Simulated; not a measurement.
# F6CuSn, a composed functional: a self-consistent calculation at fixed positions

Program: an electronic-structure code (development build), plane waves with its own PAW datasets. The cell is strained, with displaced atoms. It was generated, and needn't be a real material.

## Input

Lengths are in Å, energies in eV and positions fractional. Keys for the starting density, mixing and convergence are left out.

```yaml
crystal:
  lattice:
    - [2.61149, 4.411181, 0.052089]
    - [-2.518254, 4.357351, -0.047494]
    - [-2.459909, 1.436886, 4.356874]
  atoms:
    - { symbol: F, position: [0.409489, 0.552365, 0.27296] }
    - { symbol: F, position: [0.044618, 0.19731, 0.242984] }
    - { symbol: F, position: [0.822488, 0.761957, 0.276139] }
    - { symbol: F, position: [0.54601, 0.466342, 0.720712] }
    - { symbol: F, position: [0.98159, 0.840071, 0.744976] }
    - { symbol: F, position: [0.18878, 0.227303, 0.767026] }
    - { symbol: Cu, position: [0.488609, 0.006701, 0.475752] }
    - { symbol: Sn, position: [0.953743, 0.033526, 0.974451] }
kpoints:
  mp_grid: { grid: [4, 5, 4], shift: [0.5, 0.5, 0.5] }
magnetization:
  spin_polarized: false
scf:
  occupations: { method: gaussian, width: 0.0798 }
  lower_state_search: "off"
hamiltonian:
  pseudopotentials: { kind: paw }
  xc:
    exchange: { pbe: { weight: 1.0, kappa: 0.467, mu: 0.2615 } }
    correlation: lda
basis:
  ecutwfc: 420
```

## Result

- Free energy: -17672.9996 eV per cell, -2209.1250 eV per atom (its zero depends on the PAW datasets)
- Energy extrapolated to zero smearing: -17672.9692 eV per cell
- Valence electrons: 75
- k-points at the start of the run: 40
- Spin: not polarised

Electrons near each atom are the smooth valence density's integral over a sphere (radii in Å: F 0.96, Cu 1.40, Sn 1.40). The spheres may overlap, only waves up to 11 Å⁻¹ are summed, and the values aren't ionic charges.

| Atom | Electrons |
|---|---|
| F 1 | 6.66 |
| F 2 | 6.69 |
| F 3 | 6.74 |
| F 4 | 6.73 |
| F 5 | 6.78 |
| F 6 | 6.73 |
| Cu 7 | 17.86 |
| Sn 8 | 13.12 |

Long-wave Fourier components of the smooth valence density, as its integral over the cell times exp(-iG·r), in electrons:

| h k l | d, Å | Re | Im |
|---|---|---|---|
| 0 0 1 | 4.403 | -8.37 | -0.85 |
| 1 0 0 | 4.276 | -0.43 | -1.13 |
| 1 1 0 | 4.160 | -1.66 | 0.70 |
| 0 1 1 | 4.120 | 0.23 | -2.79 |
| 0 1 0 | 3.711 | 19.4 | -2.49 |
| 1 1 1 | 3.653 | 18.8 | 5.94 |
| 1 0 -1 | 3.642 | 22.4 | -0.72 |
| 1 0 1 | 2.701 | 24.5 | 4.36 |
| 1 1 -1 | 2.637 | 22.2 | -5.45 |
| 0 1 2 | 2.596 | 22.3 | 4.70 |
| 1 -1 -1 | 2.563 | 7.45 | 0.69 |
| 2 1 0 | 2.562 | 4.21 | 2.30 |
| 1 2 1 | 2.516 | 8.90 | 4.73 |
| 0 1 -1 | 2.297 | -8.31 | -2.57 |

This state isn't known to be the ground state.
